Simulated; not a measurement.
# Cu2LaS2, a composed functional: a self-consistent calculation at fixed positions

Program: an electronic-structure code (development build), plane waves with its own PAW datasets. The cell is a known structure type with other elements put in, at an estimated volume. It was generated, and needn't be a real material.

## Input

Lengths are in Å, energies in eV and positions fractional. Keys for the starting density, mixing and convergence are left out.

```yaml
crystal:
  lattice:
    - [2.029975, 3.51602, 0.0]
    - [-2.029975, 3.51602, 0.0]
    - [0.0, 0.0, 6.721588]
  atoms:
    - { symbol: Cu, position: [0.3333, 0.3334, 0.37649] }
    - { symbol: Cu, position: [0.6667, 0.6666, 0.62351] }
    - { symbol: La, position: [0.0, 0.0, 0.0] }
    - { symbol: S, position: [0.3333, 0.3334, 0.7463] }
    - { symbol: S, position: [0.6667, 0.6666, 0.2537] }
kpoints:
  mp_grid: { grid: [5, 5, 3], shift: [0.0, 0.0, 0.5] }
magnetization:
  spin_polarized: false
scf:
  occupations: { method: fermi_dirac, width: 0.0178 }
  lower_state_search: "off"
hamiltonian:
  pseudopotentials: { kind: paw }
  xc: { exchange: { rpw86: 0.13, rpbe: 0.87 }, correlation: lyp }
basis:
  ecutwfc: 420
```

## Result

- Free energy: -21347.8328 eV per cell, -4269.5666 eV per atom (its zero depends on the PAW datasets)
- Energy extrapolated to zero smearing: -21347.8298 eV per cell
- Valence electrons: 61
- k-points at the start of the run: 24
- Spin: not polarised

Electrons near each atom are the smooth valence density's integral over a sphere (radii in Å: Cu 1.40, La 1.40, S 1.32). The spheres may overlap, only waves up to 11 Å⁻¹ are summed, and the values aren't ionic charges.

| Atom | Electrons |
|---|---|
| Cu 1 | 18.40 |
| Cu 2 | 18.40 |
| La 3 | 8.26 |
| S 4 | 5.52 |
| S 5 | 5.52 |

Long-wave Fourier components of the smooth valence density, as its integral over the cell times exp(-iG·r), in electrons:

| h k l | d, Å | Re | Im |
|---|---|---|---|
| 0 0 1 | 6.722 | -17.0 | 0.00 |
| 1 0 0 | 3.516 | -13.8 | 0.00 |
| 1 1 0 | 3.516 | -13.8 | 0.00 |
| 0 1 0 | 3.516 | -13.8 | 0.00 |
| 0 0 2 | 3.361 | -0.99 | 0.00 |
| 1 0 1 | 3.115 | 1.80 | 0.00 |
| 1 0 -1 | 3.115 | 28.0 | 0.00 |
| 1 1 1 | 3.115 | 28.0 | 0.00 |
| 1 1 -1 | 3.115 | 1.80 | 0.00 |
| 0 1 1 | 3.115 | 1.82 | 0.00 |
| 0 1 -1 | 3.115 | 28.0 | 0.00 |
| 1 0 2 | 2.429 | 26.7 | 0.00 |
| 1 0 -2 | 2.429 | -18.5 | 0.00 |
| 1 1 2 | 2.429 | -18.5 | 0.00 |

This state isn't known to be the ground state.
